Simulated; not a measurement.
# YbN, a composed functional: a self-consistent calculation at fixed positions

Program: an electronic-structure code (development build), plane waves with its own PAW datasets. The cell is a known structure type with other elements put in, at an estimated volume. It was generated, and needn't be a real material.

## Input

Lengths are in Å, energies in eV and positions fractional. Keys for the starting density, mixing and convergence are left out.

```yaml
crystal:
  lattice:
    - [0.0, 2.286362, 2.286362]
    - [2.286362, 0.0, 2.286362]
    - [2.286362, 2.286362, 0.0]
  atoms:
    - { symbol: Yb, position: [0.0, 0.0, 0.0] }
    - { symbol: "N", position: [0.5, 0.5, 0.5] }
kpoints:
  mp_grid: { grid: [7, 7, 7], shift: [0.0, 0.0, 0.0] }
magnetization:
  spin_polarized: false
scf:
  occupations: { method: fermi_dirac }
  lower_state_search: "off"
hamiltonian:
  pseudopotentials: { kind: paw }
  xc: { exchange: pbe, correlation: pbe }
basis:
  ecutwfc: 420
```

## Result

- Free energy: -14181.1304 eV per cell, -7090.5652 eV per atom (its zero depends on the PAW datasets)
- Energy extrapolated to zero smearing: -14181.0759 eV per cell
- Valence electrons: 29
- k-points at the start of the run: 20
- Spin: not polarised

Electrons near each atom are the smooth valence density's integral over a sphere (radii in Å: Yb 1.40, N 1.02). The spheres may overlap, only waves up to 11 Å⁻¹ are summed, and the values aren't ionic charges.

| Atom | Electrons |
|---|---|
| Yb 1 | 22.55 |
| N 2 | 4.97 |

Long-wave Fourier components of the smooth valence density, as its integral over the cell times exp(-iG·r), in electrons:

| h k l | d, Å | Re | Im |
|---|---|---|---|
| 0 1 0 | 2.640 | 12.0 | 0.00 |
| 1 0 0 | 2.640 | 12.0 | 0.00 |
| 1 1 1 | 2.640 | 12.0 | 0.00 |
| 0 0 1 | 2.640 | 12.0 | 0.00 |
| 0 1 1 | 2.286 | 16.1 | 0.00 |
| 1 0 1 | 2.286 | 16.1 | 0.00 |
| 1 1 0 | 2.286 | 16.1 | 0.00 |
| 1 -1 0 | 1.617 | 10.2 | 0.00 |
| 1 2 1 | 1.617 | 10.2 | 0.00 |
| 2 1 1 | 1.617 | 10.2 | 0.00 |
| 0 1 -1 | 1.617 | 10.2 | 0.00 |
| 1 0 -1 | 1.617 | 10.2 | 0.00 |
| 1 1 2 | 1.617 | 10.2 | 0.00 |
| 0 2 1 | 1.379 | 5.95 | 0.00 |

This state isn't known to be the ground state.
